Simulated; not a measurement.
# H2La, a composed functional: a self-consistent calculation at fixed positions

Program: an electronic-structure code (development build), plane waves with its own PAW datasets. The cell matches entry 1538926 of the Crystallography Open Database, at 0.991 times its volume per atom.

## Input

Lengths are in Å, energies in eV and positions fractional. Keys for the starting density, mixing and convergence are left out.

```yaml
crystal:
  lattice:
    - [0.0, 2.820688, 2.820688]
    - [2.820688, 0.0, 2.820688]
    - [2.820688, 2.820688, 0.0]
  atoms:
    - { symbol: H, position: [0.25, 0.25, 0.25] }
    - { symbol: H, position: [0.75, 0.75, 0.75] }
    - { symbol: La, position: [0.0, 0.0, 0.0] }
kpoints:
  mp_grid: { grid: [6, 6, 6], shift: [0.0, 0.0, 0.0] }
magnetization:
  spin_polarized: false
scf:
  occupations: { method: gaussian, width: 0.0288 }
  lower_state_search: "off"
hamiltonian:
  pseudopotentials: { kind: paw }
  xc: { exchange: r2scan, correlation: pbe }
basis:
  ecutwfc: 500
```

## Result

- Free energy: -6298.4108 eV per cell, -2099.4703 eV per atom (its zero depends on the PAW datasets)
- Energy extrapolated to zero smearing: -6298.4103 eV per cell
- Valence electrons: 13
- k-points at the start of the run: 16
- Spin: not polarised

Electrons near each atom are the smooth valence density's integral over a sphere (radii in Å: H 0.66, La 1.40). The spheres may overlap, only waves up to 11 Å⁻¹ are summed, and the values aren't ionic charges.

| Atom | Electrons |
|---|---|
| H 1 | 0.68 |
| H 2 | 0.68 |
| La 3 | 8.14 |

Long-wave Fourier components of the smooth valence density, as its integral over the cell times exp(-iG·r), in electrons:

| h k l | d, Å | Re | Im |
|---|---|---|---|
| 0 0 1 | 3.257 | 4.48 | 0.00 |
| 0 1 0 | 3.257 | 4.48 | 0.00 |
| 1 0 0 | 3.257 | 4.48 | 0.00 |
| 1 1 1 | 3.257 | 4.48 | 0.00 |
| 0 1 1 | 2.821 | 2.09 | 0.00 |
| 1 0 1 | 2.821 | 2.09 | 0.00 |
| 1 1 0 | 2.821 | 2.09 | 0.00 |
| 0 1 -1 | 1.994 | 2.42 | 0.00 |
| 1 0 -1 | 1.994 | 2.42 | 0.00 |
| 1 1 2 | 1.994 | 2.42 | 0.00 |
| 1 -1 0 | 1.994 | 2.42 | 0.00 |
| 1 2 1 | 1.994 | 2.42 | 0.00 |
| 2 1 1 | 1.994 | 2.42 | 0.00 |
| 0 1 2 | 1.701 | 0.58 | 0.00 |

This state isn't known to be the ground state.
